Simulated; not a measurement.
# Bi4Ir3, r2SCAN: a self-consistent calculation at fixed positions

Program: an electronic-structure code (development build), plane waves with its own PAW datasets. The cell is a known structure type with other elements put in, at an estimated volume. It was generated, and needn't be a real material.

## Input

Lengths are in Å, energies in eV and positions fractional. Keys for the starting density, mixing and convergence are left out.

```yaml
crystal:
  lattice:
    - [1.986627, 3.440933, 0.0]
    - [-1.986627, 3.440933, 0.0]
    - [0.0, -2.293955, 12.506969]
  atoms:
    - { symbol: Bi, position: [0.142, 0.142, 0.426] }
    - { symbol: Bi, position: [0.858, 0.858, 0.574] }
    - { symbol: Bi, position: [0.287, 0.287, 0.861] }
    - { symbol: Bi, position: [0.713, 0.713, 0.139] }
    - { symbol: Ir, position: [0.0, 0.0, 0.0] }
    - { symbol: Ir, position: [0.426, 0.426, 0.278] }
    - { symbol: Ir, position: [0.574, 0.574, 0.722] }
kpoints:
  mp_grid: { grid: [5, 5, 2], shift: [0.0, 0.0, 0.5] }
magnetization:
  spin_polarized: false
scf:
  occupations: { method: fermi_dirac, width: 0.0166 }
  lower_state_search: "off"
hamiltonian:
  pseudopotentials: { kind: paw }
  xc: r2scan
basis:
  ecutwfc: 500
```

## Result

- Free energy: -85486.0075 eV per cell, -12212.2868 eV per atom (its zero depends on the PAW datasets)
- Energy extrapolated to zero smearing: -85486.0057 eV per cell
- Valence electrons: 111
- k-points at the start of the run: 15
- Spin: not polarised

Electrons near each atom are the smooth valence density's integral over a sphere (radii in Å: Bi 1.40, Ir 1.40). The spheres may overlap, only waves up to 11 Å⁻¹ are summed, and the values aren't ionic charges.

| Atom | Electrons |
|---|---|
| Bi 1 | 12.90 |
| Bi 2 | 12.90 |
| Bi 3 | 12.83 |
| Bi 4 | 12.83 |
| Ir 5 | 15.87 |
| Ir 6 | 15.82 |
| Ir 7 | 15.82 |

Long-wave Fourier components of the smooth valence density, as its integral over the cell times exp(-iG·r), in electrons:

| h k l | d, Å | Re | Im |
|---|---|---|---|
| 0 0 1 | 12.507 | 3.50 | 0.00 |
| 0 0 2 | 6.253 | -2.51 | 0.00 |
| 0 0 3 | 4.169 | 4.16 | 0.00 |
| 1 0 0 | 3.427 | -1.72 | 0.00 |
| 1 1 -1 | 3.427 | -1.72 | 0.00 |
| 0 1 0 | 3.427 | -1.72 | 0.00 |
| 1 0 -1 | 3.385 | 4.88 | 0.00 |
| 1 1 0 | 3.385 | 4.89 | 0.00 |
| 0 1 -1 | 3.385 | 4.88 | 0.00 |
| 1 0 1 | 3.230 | -0.69 | 0.00 |
| 1 1 -2 | 3.230 | -0.69 | 0.00 |
| 0 1 1 | 3.230 | -0.69 | 0.00 |
| 1 0 -2 | 3.128 | 5.49 | 0.00 |
| 1 1 1 | 3.128 | 5.51 | 0.00 |

This state isn't known to be the ground state.
